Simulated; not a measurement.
# YO2Si2, r2SCAN: a self-consistent calculation at fixed positions

Program: an electronic-structure code (development build), plane waves with its own PAW datasets. The cell is a known structure type with other elements put in, then strained and with its atoms displaced. It was generated, and needn't be a real material.

## Input

Lengths are in Å, energies in eV and positions fractional. Keys for the starting density, mixing and convergence are left out.

```yaml
crystal:
  lattice:
    - [0.011175, 3.910762, 0.027982]
    - [3.916295, 0.011175, -0.000388]
    - [1.964189, 1.928183, -4.568196]
  atoms:
    - { symbol: "Y", position: [0.966315, 0.973209, 0.029346] }
    - { symbol: O, position: [0.737813, 0.238695, 0.504821] }
    - { symbol: O, position: [0.268669, 0.763531, 0.461994] }
    - { symbol: Si, position: [0.382669, 0.404455, 0.264946] }
    - { symbol: Si, position: [0.644643, 0.618487, 0.748215] }
kpoints:
  mp_grid: { grid: [5, 5, 4], shift: [0.0, 0.0, 0.0] }
magnetization:
  spin_polarized: false
scf:
  occupations: { method: cold, width: 0.1193 }
  lower_state_search: "off"
hamiltonian:
  pseudopotentials: { kind: paw }
  xc: r2scan
basis:
  ecutwfc: 500
```

## Result

- Free energy: -6272.6622 eV per cell, -1254.5324 eV per atom (its zero depends on the PAW datasets)
- Energy extrapolated to zero smearing: -6272.6623 eV per cell
- Valence electrons: 31
- k-points at the start of the run: 51
- Spin: not polarised

Electrons near each atom are the smooth valence density's integral over a sphere (radii in Å: Y 1.40, O 0.95, Si 1.40). The spheres may overlap, only waves up to 11 Å⁻¹ are summed, and the values aren't ionic charges.

| Atom | Electrons |
|---|---|
| Y 1 | 8.89 |
| O 2 | 5.57 |
| O 3 | 5.60 |
| Si 4 | 3.48 |
| Si 5 | 3.26 |

Long-wave Fourier components of the smooth valence density, as its integral over the cell times exp(-iG·r), in electrons:

| h k l | d, Å | Re | Im |
|---|---|---|---|
| 0 0 1 | 4.582 | -2.89 | -2.47 |
| 1 0 0 | 3.615 | 2.95 | 1.59 |
| 0 1 1 | 3.602 | 4.82 | 0.13 |
| 0 1 0 | 3.601 | 4.32 | 1.28 |
| 1 0 1 | 3.578 | 3.60 | 0.41 |
| 1 1 1 | 2.775 | -2.38 | -0.07 |
| 1 -1 0 | 2.759 | -2.33 | 0.29 |
| 1 0 -1 | 2.424 | 5.93 | 1.35 |
| 0 1 2 | 2.409 | 3.03 | -1.11 |
| 0 1 -1 | 2.408 | 2.44 | 1.57 |
| 1 0 2 | 2.391 | 5.52 | -0.42 |
| 1 1 0 | 2.384 | 11.1 | 1.20 |
| 1 -1 -1 | 2.374 | 11.0 | 0.05 |
| 1 1 2 | 2.363 | 11.0 | 1.32 |

This state isn't known to be the ground state.
